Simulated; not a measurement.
# Ni2PrP2, PBE: a self-consistent calculation at fixed positions

Program: an electronic-structure code (development build), plane waves with its own PAW datasets. The cell is a known structure type with other elements put in, then strained and with its atoms displaced. It was generated, and needn't be a real material.

## Input

Lengths are in Å, energies in eV and positions fractional. Keys for the starting density, mixing and convergence are left out.

```yaml
crystal:
  lattice:
    - [0.06641, 3.880015, 0.016097]
    - [3.970508, 0.06641, 0.025385]
    - [1.988006, 1.953901, -4.617772]
  atoms:
    - { symbol: Ni, position: [0.752547, 0.248789, 0.50624] }
    - { symbol: Ni, position: [0.249025, 0.735074, 0.511313] }
    - { symbol: Pr, position: [0.062847, 0.012631, 0.982596] }
    - { symbol: P, position: [0.330983, 0.42985, 0.267585] }
    - { symbol: P, position: [0.595453, 0.619431, 0.762385] }
kpoints:
  mp_grid: { grid: [5, 5, 4], shift: [0.0, 0.5, 0.0] }
magnetization:
  spin_polarized: false
scf:
  occupations: { method: fermi_dirac }
  lower_state_search: "off"
hamiltonian:
  pseudopotentials: { kind: paw }
  xc: pbe
basis:
  ecutwfc: 420
```

## Result

- Free energy: -20129.1650 eV per cell, -4025.8330 eV per atom (its zero depends on the PAW datasets)
- Energy extrapolated to zero smearing: -20128.9774 eV per cell
- Valence electrons: 59
- k-points at the start of the run: 51
- Spin: not polarised

Electrons near each atom are the smooth valence density's integral over a sphere (radii in Å: Ni 1.38, Pr 1.40, P 1.39). The spheres may overlap, only waves up to 11 Å⁻¹ are summed, and the values aren't ionic charges.

| Atom | Electrons |
|---|---|
| Ni 1 | 18.20 |
| Ni 2 | 18.32 |
| Pr 3 | 10.63 |
| P 4 | 5.34 |
| P 5 | 5.11 |

Long-wave Fourier components of the smooth valence density, as its integral over the cell times exp(-iG·r), in electrons:

| h k l | d, Å | Re | Im |
|---|---|---|---|
| 0 0 1 | 4.638 | -23.0 | 2.73 |
| 0 1 0 | 3.666 | 1.74 | 0.03 |
| 0 1 1 | 3.632 | 5.31 | 0.91 |
| 1 0 0 | 3.588 | 3.60 | -3.54 |
| 1 0 1 | 3.568 | 3.34 | -2.52 |
| 1 1 1 | 2.822 | -18.7 | -1.64 |
| 1 -1 0 | 2.728 | -19.0 | 1.05 |
| 0 1 -1 | 2.454 | 6.47 | -0.65 |
| 1 0 -1 | 2.427 | 4.09 | -1.41 |
| 1 1 0 | 2.427 | 27.9 | -0.61 |
| 0 1 2 | 2.424 | 5.08 | -0.01 |
| 1 0 2 | 2.408 | 4.55 | -0.56 |
| 1 1 2 | 2.395 | 27.2 | -2.45 |
| 1 -1 1 | 2.355 | 27.4 | -3.28 |

This state isn't known to be the ground state.
